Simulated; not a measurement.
# GeB6H3INi, PBE: a self-consistent calculation at fixed positions

Program: an electronic-structure code (development build), plane waves with its own PAW datasets. The cell is a stack of two films. It was generated, and needn't be a real material.

## Input

Lengths are in Å, energies in eV and positions fractional. Keys for the starting density, mixing and convergence are left out.

```yaml
crystal:
  lattice:
    - [3.918825, 0.014251, 0.003128]
    - [0.014251, 3.890841, 0.011235]
    - [0.006784, 0.024363, 8.207648]
  atoms:
    - { symbol: Ge, position: [0.368682, 0.307363, 0.292196] }
    - { symbol: B, position: [0.167751, 0.796682, 0.066108] }
    - { symbol: B, position: [0.865665, 0.086162, 0.061586] }
    - { symbol: B, position: [0.57925, 0.783689, 0.065778] }
    - { symbol: B, position: [0.86799, 0.505667, 0.055353] }
    - { symbol: B, position: [0.880736, 0.795962, 0.200475] }
    - { symbol: B, position: [0.873675, 0.811403, 0.389437] }
    - { symbol: H, position: [0.345734, 0.076692, 0.62843] }
    - { symbol: H, position: [0.850286, 0.093877, 0.857488] }
    - { symbol: H, position: [0.366719, 0.585394, 0.856657] }
    - { symbol: I, position: [0.847738, 0.585077, 0.62665] }
    - { symbol: Ni, position: [0.343318, 0.095601, 0.864608] }
kpoints:
  mp_grid: { grid: [5, 5, 3], shift: [0.0, 0.0, 0.0] }
magnetization:
  spin_polarized: false
scf:
  occupations: { method: fermi_dirac }
  lower_state_search: "off"
hamiltonian:
  pseudopotentials: { kind: paw }
  xc: pbe
basis:
  ecutwfc: 420
```

## Result

- Free energy: -18619.9762 eV per cell, -1551.6647 eV per atom (its zero depends on the PAW datasets)
- Energy extrapolated to zero smearing: -18619.9244 eV per cell
- Valence electrons: 70
- k-points at the start of the run: 38
- Spin: not polarised

Electrons near each atom are the smooth valence density's integral over a sphere (radii in Å: Ge 1.40, B 1.15, H 0.66, I 1.40, Ni 1.38). The spheres may overlap, only waves up to 11 Å⁻¹ are summed, and the values aren't ionic charges.

| Atom | Electrons |
|---|---|
| Ge 1 | 12.38 |
| B 2 | 3.88 |
| B 3 | 3.81 |
| B 4 | 3.89 |
| B 5 | 3.76 |
| B 6 | 4.18 |
| B 7 | 2.88 |
| H 8 | 0.53 |
| H 9 | 0.58 |
| H 10 | 0.54 |
| I 11 | 15.07 |
| Ni 12 | 17.55 |

Long-wave Fourier components of the smooth valence density, as its integral over the cell times exp(-iG·r), in electrons:

| h k l | d, Å | Re | Im |
|---|---|---|---|
| 0 0 1 | 8.207 | 6.32 | 5.19 |
| 0 0 2 | 4.104 | -7.76 | 3.88 |
| 1 0 0 | 3.919 | -4.64 | -6.43 |
| 0 1 0 | 3.891 | 0.75 | -6.42 |
| 1 0 1 | 3.538 | -8.59 | -8.32 |
| 1 0 -1 | 3.534 | -4.88 | -13.3 |
| 0 1 1 | 3.524 | 12.1 | -0.19 |
| 0 1 -1 | 3.508 | 18.8 | -9.84 |
| 1 0 2 | 2.836 | 28.8 | -8.47 |
| 1 0 -2 | 2.832 | -15.6 | 23.9 |
| 0 1 2 | 2.832 | 18.9 | 25.3 |
| 0 1 -2 | 2.815 | -16.0 | -7.87 |
| 1 1 0 | 2.771 | -24.4 | 0.50 |
| 1 -1 0 | 2.751 | 8.97 | -25.6 |

This state isn't known to be the ground state.
